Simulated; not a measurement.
# Rb2Li2Ge2O8, PBE: a self-consistent calculation at fixed positions

Program: an electronic-structure code (development build), plane waves with its own PAW datasets. The cell is a known structure type with other elements put in, at an estimated volume. It was generated, and needn't be a real material.

## Input

Lengths are in Å, energies in eV and positions fractional. Keys for the starting density, mixing and convergence are left out.

```yaml
crystal:
  lattice:
    - [2.817255, 4.879624, 0.0]
    - [-2.817255, 4.879624, 0.0]
    - [0.0, 0.0, 9.413165]
  atoms:
    - { symbol: Rb, position: [0.0, 0.0, 0.0] }
    - { symbol: Rb, position: [0.0, 0.0, 0.5] }
    - { symbol: Li, position: [0.3333, 0.3334, 0.182] }
    - { symbol: Li, position: [0.6666, 0.6667, 0.682] }
    - { symbol: Ge, position: [0.3333, 0.3334, 0.7917] }
    - { symbol: Ge, position: [0.6666, 0.6667, 0.2917] }
    - { symbol: O, position: [0.3333, 0.3334, 0.97] }
    - { symbol: O, position: [0.6666, 0.6667, 0.47] }
    - { symbol: O, position: [0.401, 0.964, 0.2349] }
    - { symbol: O, position: [0.036, 0.365, 0.7349] }
    - { symbol: O, position: [0.635, 0.401, 0.2349] }
    - { symbol: O, position: [0.599, 0.036, 0.7349] }
    - { symbol: O, position: [0.964, 0.635, 0.2349] }
    - { symbol: O, position: [0.365, 0.599, 0.7349] }
kpoints:
  mp_grid: { grid: [4, 4, 2], shift: [0.0, 0.0, 0.0] }
magnetization:
  spin_polarized: false
scf:
  occupations: { method: fermi_dirac }
  lower_state_search: "off"
hamiltonian:
  pseudopotentials: { kind: paw }
  xc: pbe
basis:
  ecutwfc: 420
```

## Result

- Free energy: -20069.8334 eV per cell, -1433.5595 eV per atom (its zero depends on the PAW datasets)
- Energy extrapolated to zero smearing: -20069.4892 eV per cell
- Valence electrons: 100
- k-points at the start of the run: 20
- Spin: not polarised

Electrons near each atom are the smooth valence density's integral over a sphere (radii in Å: Rb 1.40, Li 1.40, Ge 1.40, O 0.95). The spheres may overlap, only waves up to 11 Å⁻¹ are summed, and the values aren't ionic charges.

| Atom | Electrons |
|---|---|
| Rb 1 | 7.44 |
| Rb 2 | 7.44 |
| Li 3 | 3.36 |
| Li 4 | 3.36 |
| Ge 5 | 16.02 |
| Ge 6 | 16.02 |
| O 7 | 5.65 |
| O 8 | 5.65 |
| O 9 | 5.65 |
| O 10 | 5.65 |
| O 11 | 5.65 |
| O 12 | 5.65 |
| O 13 | 5.65 |
| O 14 | 5.65 |

Long-wave Fourier components of the smooth valence density, as its integral over the cell times exp(-iG·r), in electrons:

| h k l | d, Å | Re | Im |
|---|---|---|---|
| 0 1 0 | 4.880 | -12.1 | 0.01 |
| 1 0 0 | 4.880 | -12.1 | -0.01 |
| 1 1 0 | 4.880 | -12.0 | 0.00 |
| 0 0 2 | 4.707 | -32.4 | 5.76 |
| 0 1 1 | 4.332 | 21.0 | -15.3 |
| 0 1 -1 | 4.332 | -21.0 | -15.3 |
| 1 0 1 | 4.332 | 21.0 | -15.3 |
| 1 0 -1 | 4.332 | -21.0 | -15.3 |
| 1 1 1 | 4.332 | -21.0 | 15.3 |
| 1 1 -1 | 4.332 | 21.0 | 15.3 |
| 0 1 2 | 3.388 | 19.8 | -4.42 |
| 0 1 -2 | 3.388 | 19.9 | 4.42 |
| 1 0 2 | 3.388 | 19.9 | -4.42 |
| 1 0 -2 | 3.388 | 19.8 | 4.42 |

This state isn't known to be the ground state.
